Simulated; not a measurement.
# La7P7, LDA: a self-consistent calculation at fixed positions

Program: an electronic-structure code (development build), plane waves with its own PAW datasets. The cell is a slab in vacuum. It was generated, and needn't be a real material.

## Input

Lengths are in Å, energies in eV and positions fractional. Keys for the starting density, mixing and convergence are left out.

```yaml
crystal:
  lattice:
    - [4.190996, 0.0, 0.0]
    - [-0.008892, -4.215559, 0.0]
    - [0.0, 0.0, 34.72653439]
  atoms:
    - { symbol: La, position: [0.753118, 0.280413, 0.2447696] }
    - { symbol: La, position: [0.239558, 0.760923, 0.33298592] }
    - { symbol: La, position: [0.744313, 0.289292, 0.41391326] }
    - { symbol: La, position: [0.258984, 0.808686, 0.50230938] }
    - { symbol: La, position: [0.818539, 0.264324, 0.58302012] }
    - { symbol: La, position: [0.27439, 0.781702, 0.6674941] }
    - { symbol: La, position: [0.845505, 0.269772, 0.75083493] }
    - { symbol: P, position: [0.254787, 0.744221, 0.25097728] }
    - { symbol: P, position: [0.798843, 0.272948, 0.336132] }
    - { symbol: P, position: [0.256914, 0.733303, 0.41629414] }
    - { symbol: P, position: [0.784666, 0.276302, 0.50091196] }
    - { symbol: P, position: [0.270267, 0.772784, 0.59170569] }
    - { symbol: P, position: [0.855083, 0.27636, 0.66947357] }
    - { symbol: P, position: [0.284505, 0.784336, 0.7552304] }
kpoints:
  mp_grid: { grid: [4, 4, 1], shift: [0.5, 0.5, 0.0] }
magnetization:
  spin_polarized: false
scf:
  occupations: { method: fermi_dirac, width: 0.0423 }
  lower_state_search: "off"
hamiltonian:
  pseudopotentials: { kind: paw }
  xc: lda
efield:
  axis: 3
  dipole_correction: true
  amplitude: 0.023
basis:
  ecutwfc: 420
```

## Result

- Free energy: -47633.3829 eV per cell, -3402.3845 eV per atom (its zero depends on the PAW datasets)
- Energy extrapolated to zero smearing: -47633.3735 eV per cell
- Valence electrons: 112
- k-points at the start of the run: 8
- Spin: not polarised

Electrons near each atom are the smooth valence density's integral over a sphere (radii in Å: La 1.40, P 1.39). The spheres may overlap, only waves up to 11 Å⁻¹ are summed, and the values aren't ionic charges.

| Atom | Electrons |
|---|---|
| La 1 | 8.18 |
| La 2 | 8.28 |
| La 3 | 8.29 |
| La 4 | 8.22 |
| La 5 | 8.25 |
| La 6 | 8.34 |
| La 7 | 8.24 |
| P 8 | 4.51 |
| P 9 | 4.61 |
| P 10 | 4.58 |
| P 11 | 4.58 |
| P 12 | 4.64 |
| P 13 | 4.62 |
| P 14 | 4.47 |

Long-wave Fourier components of the smooth valence density, as its integral over the cell times exp(-iG·r), in electrons:

| h k l | d, Å | Re | Im |
|---|---|---|---|
| 0 0 1 | 34.727 | -58.4 | 0.33 |
| 0 0 2 | 17.363 | -16.4 | -0.36 |
| 0 0 3 | 11.575 | 14.7 | -0.15 |
| 0 0 4 | 8.682 | 12.9 | 0.22 |
| 0 0 5 | 6.945 | -0.85 | 0.98 |
| 0 0 6 | 5.788 | -11.7 | -1.99 |
| 0 0 7 | 4.961 | -6.33 | 1.22 |
| 0 0 8 | 4.341 | 11.3 | 0.01 |
| 0 1 0 | 4.216 | -0.95 | -3.02 |
| 1 0 0 | 4.191 | 7.49 | 0.45 |
| 0 1 1 | 4.185 | -0.27 | 2.29 |
| 0 1 -1 | 4.185 | -0.47 | -3.40 |
| 1 0 1 | 4.161 | -1.25 | 5.48 |
| 1 0 -1 | 4.161 | -5.08 | -2.06 |

This state isn't known to be the ground state.
